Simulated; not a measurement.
# Na2As2Hg, PBE: a self-consistent calculation at fixed positions

Program: an electronic-structure code (development build), plane waves with its own PAW datasets. The cell is a known structure type with other elements put in, at an estimated volume. It was generated, and needn't be a real material.

## Input

Lengths are in Å, energies in eV and positions fractional. Keys for the starting density, mixing and convergence are left out.

```yaml
crystal:
  lattice:
    - [0.0, 3.821213, 0.0]
    - [3.821213, 0.0, 0.0]
    - [1.910606, 1.910606, -7.445375]
  atoms:
    - { symbol: Na, position: [0.325, 0.325, 0.35] }
    - { symbol: Na, position: [0.675, 0.675, 0.65] }
    - { symbol: As, position: [0.148, 0.148, 0.704] }
    - { symbol: As, position: [0.852, 0.852, 0.296] }
    - { symbol: Hg, position: [0.0, 0.0, 0.0] }
kpoints:
  mp_grid: { grid: [5, 5, 3], shift: [0.0, 0.0, 0.5] }
magnetization:
  spin_polarized: false
scf:
  occupations: { method: fermi_dirac }
  lower_state_search: "off"
hamiltonian:
  pseudopotentials: { kind: paw }
  xc: pbe
basis:
  ecutwfc: 420
```

## Result

- Free energy: -26496.8492 eV per cell, -5299.3698 eV per atom (its zero depends on the PAW datasets)
- Energy extrapolated to zero smearing: -26496.8012 eV per cell
- Valence electrons: 68
- k-points at the start of the run: 24
- Spin: not polarised

Electrons near each atom are the smooth valence density's integral over a sphere (radii in Å: Na 1.40, As 1.40, Hg 1.40). The spheres may overlap, only waves up to 11 Å⁻¹ are summed, and the values aren't ionic charges.

| Atom | Electrons |
|---|---|
| Na 1 | 8.55 |
| Na 2 | 8.55 |
| As 3 | 14.37 |
| As 4 | 14.37 |
| Hg 5 | 19.05 |

Long-wave Fourier components of the smooth valence density, as its integral over the cell times exp(-iG·r), in electrons:

| h k l | d, Å | Re | Im |
|---|---|---|---|
| 0 0 1 | 7.445 | 0.46 | 0.00 |
| 0 0 2 | 3.723 | -9.13 | 0.00 |
| 0 1 0 | 3.701 | 21.6 | 0.00 |
| 0 1 1 | 3.701 | 21.6 | 0.00 |
| 1 0 0 | 3.701 | 21.6 | 0.00 |
| 1 0 1 | 3.701 | 21.6 | 0.00 |
| 0 1 2 | 3.028 | 6.73 | 0.00 |
| 0 1 -1 | 3.028 | 6.73 | 0.00 |
| 1 0 2 | 3.028 | 6.73 | 0.00 |
| 1 0 -1 | 3.028 | 6.73 | 0.00 |
| 1 1 1 | 2.702 | 42.6 | 0.00 |
| 1 -1 0 | 2.702 | 42.7 | 0.00 |
| 1 1 0 | 2.540 | -1.70 | 0.00 |
| 1 1 2 | 2.540 | -1.70 | 0.00 |

This state isn't known to be the ground state.
